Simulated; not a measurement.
# MgS2, PBE: a self-consistent calculation at fixed positions

Program: an electronic-structure code (development build), plane waves with its own PAW datasets. The cell is a known structure type with other elements put in, at an estimated volume. It was generated, and needn't be a real material.

## Input

Lengths are in Å, energies in eV and positions fractional. Keys for the starting density, mixing and convergence are left out.

```yaml
crystal:
  lattice:
    - [3.453527, 0.0, 0.0]
    - [-1.726764, 2.990845, 0.0]
    - [0.0, -1.993893, 5.630709]
  atoms:
    - { symbol: Mg, position: [0.0, 0.0, 0.0] }
    - { symbol: S, position: [0.25, 0.5, 0.75] }
    - { symbol: S, position: [0.75, 0.5, 0.25] }
kpoints:
  mp_grid: { grid: [6, 6, 3], shift: [0.0, 0.0, 0.5] }
magnetization:
  spin_polarized: false
scf:
  occupations: { method: fermi_dirac }
  lower_state_search: "off"
hamiltonian:
  pseudopotentials: { kind: paw }
  xc: pbe
basis:
  ecutwfc: 420
```

## Result

- Free energy: -3728.2817 eV per cell, -1242.7606 eV per atom (its zero depends on the PAW datasets)
- Energy extrapolated to zero smearing: -3728.2229 eV per cell
- Valence electrons: 22
- k-points at the start of the run: 34
- Spin: not polarised

Electrons near each atom are the smooth valence density's integral over a sphere (radii in Å: Mg 1.40, S 1.32). The spheres may overlap, only waves up to 11 Å⁻¹ are summed, and the values aren't ionic charges.

| Atom | Electrons |
|---|---|
| Mg 1 | 9.43 |
| S 2 | 5.15 |
| S 3 | 5.15 |

Long-wave Fourier components of the smooth valence density, as its integral over the cell times exp(-iG·r), in electrons:

| h k l | d, Å | Re | Im |
|---|---|---|---|
| 0 0 1 | 5.631 | 8.75 | 0.00 |
| 1 0 0 | 2.945 | 7.00 | 0.00 |
| 1 -1 0 | 2.945 | 7.00 | 0.00 |
| 0 1 -1 | 2.945 | 7.00 | 0.00 |
| 1 0 -1 | 2.819 | 2.31 | 0.00 |
| 1 -1 1 | 2.819 | 2.31 | 0.00 |
| 0 1 0 | 2.819 | 2.31 | 0.00 |
| 0 0 2 | 2.815 | 2.30 | 0.00 |
| 1 0 1 | 2.441 | 9.70 | 0.00 |
| 1 -1 -1 | 2.441 | 9.70 | 0.00 |
| 0 1 -2 | 2.441 | 9.70 | 0.00 |
| 1 0 -2 | 2.239 | 6.02 | 0.00 |
| 1 -1 2 | 2.239 | 6.02 | 0.00 |
| 0 1 1 | 2.239 | 6.02 | 0.00 |

This state isn't known to be the ground state.
